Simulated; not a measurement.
# Si2O6Na4, LDA: a self-consistent calculation at fixed positions

Program: an electronic-structure code (development build), plane waves with its own PAW datasets. The cell is a slab in vacuum. It was generated, and needn't be a real material.

## Input

Lengths are in Å, energies in eV and positions fractional. Keys for the starting density, mixing and convergence are left out.

```yaml
crystal:
  lattice:
    - [5.925343, 0.0, 0.0]
    - [-0.103992, -4.784156, 0.0]
    - [0.0, 0.0, 19.81951784]
  atoms:
    - { symbol: Si, position: [0.903757, 0.418961, 0.49839583] }
    - { symbol: Si, position: [0.591507, 0.947624, 0.49355498] }
    - { symbol: O, position: [0.045604, 0.505749, 0.56653843] }
    - { symbol: O, position: [0.450888, 0.008819, 0.43181743] }
    - { symbol: O, position: [0.041688, 0.487588, 0.43275362] }
    - { symbol: O, position: [0.462241, 0.998444, 0.56709883] }
    - { symbol: Na, position: [0.075718, 0.002374, 0.5858197] }
    - { symbol: Na, position: [0.41334, 0.48889, 0.41557514] }
    - { symbol: Na, position: [0.075296, 0.994112, 0.41418031] }
    - { symbol: Na, position: [0.401829, 0.500532, 0.58020693] }
    - { symbol: O, position: [0.804653, 0.119356, 0.49455513] }
    - { symbol: O, position: [0.681954, 0.605314, 0.49498616] }
kpoints:
  mp_grid: { grid: [3, 4, 1], shift: [0.5, 0.5, 0.0] }
magnetization:
  spin_polarized: false
scf:
  occupations: { method: fermi_dirac }
hamiltonian:
  pseudopotentials: { kind: paw }
  xc: lda
basis:
  ecutwfc: 420
efield:
  axis: 3
  dipole_correction: true
```

## Result

- Free energy: -10425.8108 eV per cell, -868.8176 eV per atom (its zero depends on the PAW datasets)
- Energy extrapolated to zero smearing: -10425.8108 eV per cell
- Valence electrons: 80
- k-points at the start of the run: 6
- Spin: not polarised

Electrons near each atom are the smooth valence density's integral over a sphere (radii in Å: Si 1.40, O 0.95, Na 1.40). The spheres may overlap, only waves up to 11 Å⁻¹ are summed, and the values aren't ionic charges.

| Atom | Electrons |
|---|---|
| Si 1 | 8.13 |
| Si 2 | 8.05 |
| O 3 | 5.76 |
| O 4 | 5.86 |
| O 5 | 5.82 |
| O 6 | 5.72 |
| Na 7 | 8.34 |
| Na 8 | 8.43 |
| Na 9 | 8.39 |
| Na 10 | 8.45 |
| O 11 | 6.15 |
| O 12 | 5.94 |

Long-wave Fourier components of the smooth valence density, as its integral over the cell times exp(-iG·r), in electrons:

| h k l | d, Å | Re | Im |
|---|---|---|---|
| 0 0 1 | 19.820 | -72.3 | -0.83 |
| 0 0 2 | 9.910 | 51.6 | 1.41 |
| 0 0 3 | 6.606 | -23.9 | -1.62 |
| 1 0 0 | 5.924 | 0.33 | -8.95 |
| 1 0 1 | 5.676 | 0.33 | 6.58 |
| 1 0 -1 | 5.676 | -0.52 | 5.99 |
| 1 0 2 | 5.085 | -1.38 | 0.44 |
| 1 0 -2 | 5.085 | 0.39 | 1.29 |
| 0 0 4 | 4.955 | -3.37 | 1.48 |
| 0 1 0 | 4.784 | -0.22 | -1.54 |
| 0 1 1 | 4.651 | -0.10 | 1.53 |
| 0 1 -1 | 4.651 | 0.92 | 1.33 |
| 1 0 3 | 4.410 | 2.52 | -9.98 |
| 1 0 -3 | 4.410 | -0.20 | -10.6 |

This state isn't known to be the ground state.
